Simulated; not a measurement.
# FeW3O7, r2SCAN: a self-consistent calculation at fixed positions

Program: an electronic-structure code (development build), plane waves with its own PAW datasets. The cell is a known structure type with other elements put in, then strained and with its atoms displaced. It was generated, and needn't be a real material.

## Input

Lengths are in Å, energies in eV and positions fractional. Keys for the starting density, mixing and convergence are left out.

```yaml
crystal:
  lattice:
    - [-0.002726, 2.864408, 0.010603]
    - [5.224797, -1.425554, 3.139849]
    - [5.216785, 1.415653, -3.131073]
  atoms:
    - { symbol: Fe, position: [0.663464, 0.6564, 0.317813] }
    - { symbol: W, position: [0.652239, 0.184916, 0.808556] }
    - { symbol: W, position: [0.891762, 0.126251, 0.354896] }
    - { symbol: W, position: [0.869091, 0.671124, 0.869061] }
    - { symbol: O, position: [0.002145, 0.991377, 0.001224] }
    - { symbol: O, position: [0.607349, 0.894739, 0.69615] }
    - { symbol: O, position: [0.626715, 0.301417, 0.094838] }
    - { symbol: O, position: [0.231469, 0.87557, 0.420224] }
    - { symbol: O, position: [0.212073, 0.56074, 0.133344] }
    - { symbol: O, position: [0.345305, 0.273786, 0.518334] }
    - { symbol: O, position: [0.365553, 0.508641, 0.724391] }
kpoints:
  mp_grid: { grid: [7, 4, 4], shift: [0.5, 0.5, 0.5] }
magnetization:
  spin_polarized: false
scf:
  occupations: { method: gaussian, width: 0.0165 }
  lower_state_search: "off"
hamiltonian:
  pseudopotentials: { kind: paw }
  xc: r2scan
basis:
  ecutwfc: 500
```

## Result

- Free energy: -39648.7914 eV per cell, -3604.4356 eV per atom (its zero depends on the PAW datasets)
- Energy extrapolated to zero smearing: -39648.7909 eV per cell
- Valence electrons: 100
- k-points at the start of the run: 56
- Spin: not polarised

Electrons near each atom are the smooth valence density's integral over a sphere (radii in Å: Fe 1.40, W 1.40, O 0.95). The spheres may overlap, only waves up to 11 Å⁻¹ are summed, and the values aren't ionic charges.

| Atom | Electrons |
|---|---|
| Fe 1 | 15.95 |
| W 2 | 13.29 |
| W 3 | 13.39 |
| W 4 | 13.48 |
| O 5 | 5.99 |
| O 6 | 6.15 |
| O 7 | 5.96 |
| O 8 | 5.87 |
| O 9 | 5.89 |
| O 10 | 5.87 |
| O 11 | 5.79 |

Long-wave Fourier components of the smooth valence density, as its integral over the cell times exp(-iG·r), in electrons:

| h k l | d, Å | Re | Im |
|---|---|---|---|
| 0 1 0 | 5.386 | -0.44 | 2.76 |
| 0 0 1 | 5.378 | -0.44 | -1.91 |
| 0 1 1 | 5.221 | -1.40 | 3.73 |
| 0 1 -1 | 3.141 | -8.33 | -3.13 |
| 0 2 1 | 3.047 | -4.17 | -2.34 |
| 0 1 2 | 3.042 | -0.20 | -0.79 |
| 1 -1 0 | 2.764 | 9.86 | 0.15 |
| 1 0 1 | 2.761 | 7.57 | 0.60 |
| 0 2 0 | 2.693 | -7.09 | -17.5 |
| 0 0 2 | 2.689 | -9.50 | 15.5 |
| 1 0 0 | 2.614 | -5.47 | 13.6 |
| 0 2 2 | 2.610 | 20.4 | 3.76 |
| 1 -1 1 | 2.599 | -3.95 | -14.5 |
| 1 -1 -1 | 2.338 | -6.81 | 2.10 |

This state isn't known to be the ground state.
